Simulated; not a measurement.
# NaTlRb2F6, r2SCAN: a self-consistent calculation at fixed positions

Program: an electronic-structure code (development build), plane waves with its own PAW datasets. The cell is a known structure type with other elements put in, at an estimated volume. It was generated, and needn't be a real material.

## Input

Lengths are in Å, energies in eV and positions fractional. Keys for the starting density, mixing and convergence are left out.

```yaml
crystal:
  lattice:
    - [0.0, 4.338747, 4.338747]
    - [4.338747, 0.0, 4.338747]
    - [4.338747, 4.338747, 0.0]
  atoms:
    - { symbol: Na, position: [0.5, 0.5, 0.5] }
    - { symbol: Tl, position: [0.0, 0.0, 0.0] }
    - { symbol: Rb, position: [0.25, 0.25, 0.25] }
    - { symbol: Rb, position: [0.75, 0.75, 0.75] }
    - { symbol: F, position: [0.766, 0.234, 0.234] }
    - { symbol: F, position: [0.234, 0.766, 0.234] }
    - { symbol: F, position: [0.234, 0.766, 0.766] }
    - { symbol: F, position: [0.766, 0.234, 0.766] }
    - { symbol: F, position: [0.234, 0.234, 0.766] }
    - { symbol: F, position: [0.766, 0.766, 0.234] }
kpoints:
  mp_grid: { grid: [4, 4, 4], shift: [0.0, 0.0, 0.0] }
magnetization:
  spin_polarized: false
scf:
  occupations: { method: cold, width: 0.0102 }
  lower_state_search: "off"
hamiltonian:
  pseudopotentials: { kind: paw }
  xc: r2scan
basis:
  ecutwfc: 500
```

## Result

- Free energy: -24370.1395 eV per cell, -2437.0139 eV per atom (its zero depends on the PAW datasets)
- Energy extrapolated to zero smearing: -24370.1395 eV per cell
- Valence electrons: 82
- k-points at the start of the run: 8
- Spin: not polarised

Electrons near each atom are the smooth valence density's integral over a sphere (radii in Å: Na 1.40, Tl 1.40, Rb 1.40, F 0.96). The spheres may overlap, only waves up to 11 Å⁻¹ are summed, and the values aren't ionic charges.

| Atom | Electrons |
|---|---|
| Na 1 | 8.39 |
| Tl 2 | 11.86 |
| Rb 3 | 7.45 |
| Rb 4 | 7.45 |
| F 5 | 6.77 |
| F 6 | 6.77 |
| F 7 | 6.77 |
| F 8 | 6.77 |
| F 9 | 6.77 |
| F 10 | 6.77 |

Long-wave Fourier components of the smooth valence density, as the integral over the cell of the density times exp(-iG·r), in electrons:

| h k l | d, Å | Re | Im |
|---|---|---|---|
| 0 0 1 | 5.010 | 5.99 | 0.00 |
| 0 1 0 | 5.010 | 5.99 | 0.00 |
| 1 0 0 | 5.010 | 5.99 | 0.00 |
| 1 1 1 | 5.010 | 5.99 | 0.00 |
| 0 1 1 | 4.339 | 17.8 | 0.00 |
| 1 0 1 | 4.339 | 17.8 | 0.00 |
| 1 1 0 | 4.339 | 17.8 | 0.00 |
| 0 1 -1 | 3.068 | 11.6 | 0.00 |
| 1 0 -1 | 3.068 | 11.6 | 0.00 |
| 1 1 2 | 3.068 | 11.6 | 0.00 |
| 1 2 1 | 3.068 | 11.6 | 0.00 |
| 1 -1 0 | 3.068 | 11.6 | 0.00 |
| 2 1 1 | 3.068 | 11.6 | 0.00 |
| 0 1 2 | 2.616 | -1.29 | 0.00 |

This state isn't known to be the ground state.
